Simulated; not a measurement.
# O6Ho2ReDy, PBE: a self-consistent calculation at fixed positions

Program: an electronic-structure code (development build), plane waves with its own PAW datasets. The cell is disordered. It was generated, and needn't be a real material.

## Input

Lengths are in Å, energies in eV and positions fractional. Keys for the starting density, mixing and convergence are left out.

```yaml
crystal:
  lattice:
    - [5.066428, 0.043342, -0.136002]
    - [-0.287603, 4.947902, 0.170119]
    - [-0.442796, -0.122969, 5.154518]
  atoms:
    - { symbol: O, position: [0.192056, 0.111808, 0.487129] }
    - { symbol: O, position: [0.976161, 0.439268, 0.085112] }
    - { symbol: O, position: [0.60512, 0.678893, 0.182992] }
    - { symbol: O, position: [0.852067, 0.287397, 0.820421] }
    - { symbol: O, position: [0.960941, 0.355342, 0.542989] }
    - { symbol: O, position: [0.619983, 0.565345, 0.477802] }
    - { symbol: Ho, position: [0.096763, 0.914513, 0.022836] }
    - { symbol: Ho, position: [0.637047, 0.153034, 0.261447] }
    - { symbol: Re, position: [0.584262, 0.944923, 0.751975] }
    - { symbol: Dy, position: [0.347257, 0.43768, 0.801714] }
kpoints:
  mp_grid: { grid: [4, 4, 4], shift: [0.0, 0.5, 0.0] }
magnetization:
  spin_polarized: false
scf:
  occupations: { method: fermi_dirac }
  lower_state_search: "off"
hamiltonian:
  pseudopotentials: { kind: paw }
  xc: pbe
basis:
  ecutwfc: 420
```

## Result

- Free energy: -47497.6360 eV per cell, -4749.7636 eV per atom (its zero depends on the PAW datasets)
- Energy extrapolated to zero smearing: -47496.7395 eV per cell
- Valence electrons: 113
- k-points at the start of the run: 32
- Spin: not polarised

Electrons near each atom are the smooth valence density's integral over a sphere (radii in Å: O 0.95, Ho 1.40, Re 1.40, Dy 1.40). The spheres may overlap, only waves up to 11 Å⁻¹ are summed, and the values aren't ionic charges.

| Atom | Electrons |
|---|---|
| O 1 | 5.51 |
| O 2 | 5.58 |
| O 3 | 5.55 |
| O 4 | 5.64 |
| O 5 | 5.55 |
| O 6 | 5.55 |
| Ho 7 | 19.13 |
| Ho 8 | 19.26 |
| Re 9 | 13.76 |
| Dy 10 | 18.26 |

Long-wave Fourier components of the smooth valence density, as its integral over the cell times exp(-iG·r), in electrons:

| h k l | d, Å | Re | Im |
|---|---|---|---|
| 0 0 1 | 5.142 | 14.9 | 5.12 |
| 1 0 0 | 5.030 | -9.45 | 4.06 |
| 0 1 0 | 4.953 | 8.29 | -15.5 |
| 1 0 -1 | 3.815 | -4.69 | -6.50 |
| 1 -1 0 | 3.619 | -2.94 | 3.86 |
| 0 1 1 | 3.585 | 5.37 | -0.92 |
| 0 1 -1 | 3.550 | 7.83 | 20.9 |
| 1 1 0 | 3.446 | 8.29 | 4.91 |
| 1 0 1 | 3.410 | 26.3 | -11.9 |
| 1 -1 -1 | 3.090 | 18.1 | -17.6 |
| 1 1 -1 | 2.960 | 14.9 | 14.7 |
| 1 -1 1 | 2.844 | -14.0 | 4.41 |
| 1 1 1 | 2.774 | 10.1 | 2.92 |
| 0 0 2 | 2.571 | -8.08 | 1.66 |

This state isn't known to be the ground state.
